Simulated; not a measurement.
# Ge8Pr4Ag4, a composed functional: a self-consistent calculation at fixed positions

Program: an electronic-structure code (development build), plane waves with its own PAW datasets. The cell is a known structure type with other elements put in, at an estimated volume. It was generated, and needn't be a real material.

## Input

Lengths are in Å, energies in eV and positions fractional. Keys for the starting density, mixing and convergence are left out.

```yaml
crystal:
  lattice:
    - [20.721098, 0.0, 0.0]
    - [0.0, 3.949526, 0.0]
    - [0.0, 0.0, 4.009999]
  atoms:
    - { symbol: Ge, position: [0.00161, 0.25, 0.2016] }
    - { symbol: Ge, position: [0.49839, 0.75, 0.7016] }
    - { symbol: Ge, position: [0.50161, 0.25, 0.2984] }
    - { symbol: Ge, position: [0.99839, 0.75, 0.7984] }
    - { symbol: Pr, position: [0.11571, 0.25, 0.7253] }
    - { symbol: Pr, position: [0.38429, 0.75, 0.2253] }
    - { symbol: Pr, position: [0.61571, 0.25, 0.7747] }
    - { symbol: Pr, position: [0.88429, 0.75, 0.2747] }
    - { symbol: Ag, position: [0.25021, 0.25, 0.2244] }
    - { symbol: Ag, position: [0.24979, 0.75, 0.7244] }
    - { symbol: Ag, position: [0.75021, 0.25, 0.2756] }
    - { symbol: Ag, position: [0.74979, 0.75, 0.7756] }
    - { symbol: Ge, position: [0.33884, 0.25, 0.7247] }
    - { symbol: Ge, position: [0.16116, 0.75, 0.2247] }
    - { symbol: Ge, position: [0.83884, 0.25, 0.7753] }
    - { symbol: Ge, position: [0.66116, 0.75, 0.2753] }
kpoints:
  mp_grid: { grid: [1, 5, 5], shift: [0.0, 0.5, 0.0] }
magnetization:
  spin_polarized: false
scf:
  occupations: { method: fermi_dirac }
  lower_state_search: standard
hamiltonian:
  pseudopotentials: { kind: paw }
  xc: { exchange: r2scan, correlation: pbe }
basis:
  ecutwfc: 500
```

## Result

- Free energy: -92624.8458 eV per cell, -5789.0529 eV per atom (its zero depends on the PAW datasets)
- Energy extrapolated to zero smearing: -92624.3496 eV per cell
- Valence electrons: 240
- k-points at the start of the run: 9
- Spin: not polarised

Electrons near each atom are the smooth valence density's integral over a sphere (radii in Å: Ge 1.40, Pr 1.40, Ag 1.40). The spheres may overlap, only waves up to 11 Å⁻¹ are summed, and the values aren't ionic charges.

| Atom | Electrons |
|---|---|
| Ge 1 | 12.99 |
| Ge 2 | 12.99 |
| Ge 3 | 12.99 |
| Ge 4 | 12.99 |
| Pr 5 | 10.43 |
| Pr 6 | 10.43 |
| Pr 7 | 10.43 |
| Pr 8 | 10.43 |
| Ag 9 | 18.26 |
| Ag 10 | 18.26 |
| Ag 11 | 18.26 |
| Ag 12 | 18.26 |
| Ge 13 | 13.10 |
| Ge 14 | 13.10 |
| Ge 15 | 13.10 |
| Ge 16 | 13.10 |

Long-wave Fourier components of the smooth valence density, as its integral over the cell times exp(-iG·r), in electrons:

| h k l | d, Å | Re | Im |
|---|---|---|---|
| 2 0 0 | 10.361 | -37.3 | 0.00 |
| 4 0 0 | 5.180 | 47.2 | 0.00 |
| 1 0 1 | 3.937 | 13.5 | 0.00 |
| 1 0 -1 | 3.937 | 13.5 | 0.00 |
| 2 0 1 | 3.740 | -10.9 | 0.00 |
| 2 0 -1 | 3.740 | 10.9 | 0.00 |
| 2 1 0 | 3.691 | 9.81 | 0.00 |
| 2 -1 0 | 3.691 | -9.81 | 0.00 |
| 3 0 1 | 3.468 | 8.31 | 0.00 |
| 3 0 -1 | 3.468 | 8.31 | 0.00 |
| 6 0 0 | 3.454 | 18.0 | 0.00 |
| 4 0 1 | 3.171 | 34.8 | 0.00 |
| 4 0 -1 | 3.171 | -34.8 | 0.00 |
| 4 1 0 | 3.141 | -38.8 | 0.00 |

This state isn't known to be the ground state.
